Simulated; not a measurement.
# TlI2Cl6Bi, r2SCAN: a self-consistent calculation at fixed positions

Program: an electronic-structure code (development build), plane waves with its own PAW datasets. The cell is a known structure type with other elements put in, at an estimated volume. It was generated, and needn't be a real material.

## Input

Lengths are in Å, energies in eV and positions fractional. Keys for the starting density, mixing and convergence are left out.

```yaml
crystal:
  lattice:
    - [0.0, 5.496086, 5.496086]
    - [5.496086, 0.0, 5.496086]
    - [5.496086, 5.496086, 0.0]
  atoms:
    - { symbol: Tl, position: [0.5, 0.5, 0.5] }
    - { symbol: I, position: [0.25, 0.25, 0.25] }
    - { symbol: I, position: [0.75, 0.75, 0.75] }
    - { symbol: Cl, position: [0.77, 0.23, 0.23] }
    - { symbol: Cl, position: [0.23, 0.77, 0.23] }
    - { symbol: Cl, position: [0.23, 0.77, 0.77] }
    - { symbol: Cl, position: [0.77, 0.23, 0.77] }
    - { symbol: Cl, position: [0.23, 0.23, 0.77] }
    - { symbol: Cl, position: [0.77, 0.77, 0.23] }
    - { symbol: Bi, position: [0.0, 0.0, 0.0] }
kpoints:
  mp_grid: { grid: [3, 3, 3], shift: [0.0, 0.0, 0.0] }
magnetization:
  spin_polarized: false
scf:
  occupations: { method: fermi_dirac, width: 0.0174 }
  lower_state_search: "off"
hamiltonian:
  pseudopotentials: { kind: paw }
  xc: r2scan
basis:
  ecutwfc: 500
```

## Result

- Free energy: -45430.4990 eV per cell, -4543.0499 eV per atom (its zero depends on the PAW datasets)
- Energy extrapolated to zero smearing: -45430.4753 eV per cell
- Valence electrons: 104
- k-points at the start of the run: 4
- Spin: not polarised

Electrons near each atom are the smooth valence density's integral over a sphere (radii in Å: Tl 1.40, I 1.40, Cl 1.28, Bi 1.40). The spheres may overlap, only waves up to 11 Å⁻¹ are summed, and the values aren't ionic charges.

| Atom | Electrons |
|---|---|
| Tl 1 | 11.08 |
| I 2 | 14.84 |
| I 3 | 14.84 |
| Cl 4 | 6.18 |
| Cl 5 | 6.18 |
| Cl 6 | 6.18 |
| Cl 7 | 6.18 |
| Cl 8 | 6.18 |
| Cl 9 | 6.18 |
| Bi 10 | 12.73 |

Long-wave Fourier components of the smooth valence density, as its integral over the cell times exp(-iG·r), in electrons:

| h k l | d, Å | Re | Im |
|---|---|---|---|
| 0 0 1 | 6.346 | 6.10 | 0.00 |
| 0 1 0 | 6.346 | 6.10 | 0.00 |
| 1 0 0 | 6.346 | 6.10 | 0.00 |
| 1 1 1 | 6.346 | 6.10 | 0.00 |
| 0 1 1 | 5.496 | 5.36 | 0.00 |
| 1 0 1 | 5.496 | 5.36 | 0.00 |
| 1 1 0 | 5.496 | 5.36 | 0.00 |
| 0 1 -1 | 3.886 | 33.6 | 0.00 |
| 1 0 -1 | 3.886 | 33.6 | 0.00 |
| 1 1 2 | 3.886 | 33.6 | 0.00 |
| 1 2 1 | 3.886 | 33.6 | 0.00 |
| 1 -1 0 | 3.886 | 33.6 | 0.00 |
| 2 1 1 | 3.886 | 33.6 | 0.00 |
| 0 0 2 | 3.173 | -27.3 | 0.00 |

This state isn't known to be the ground state.
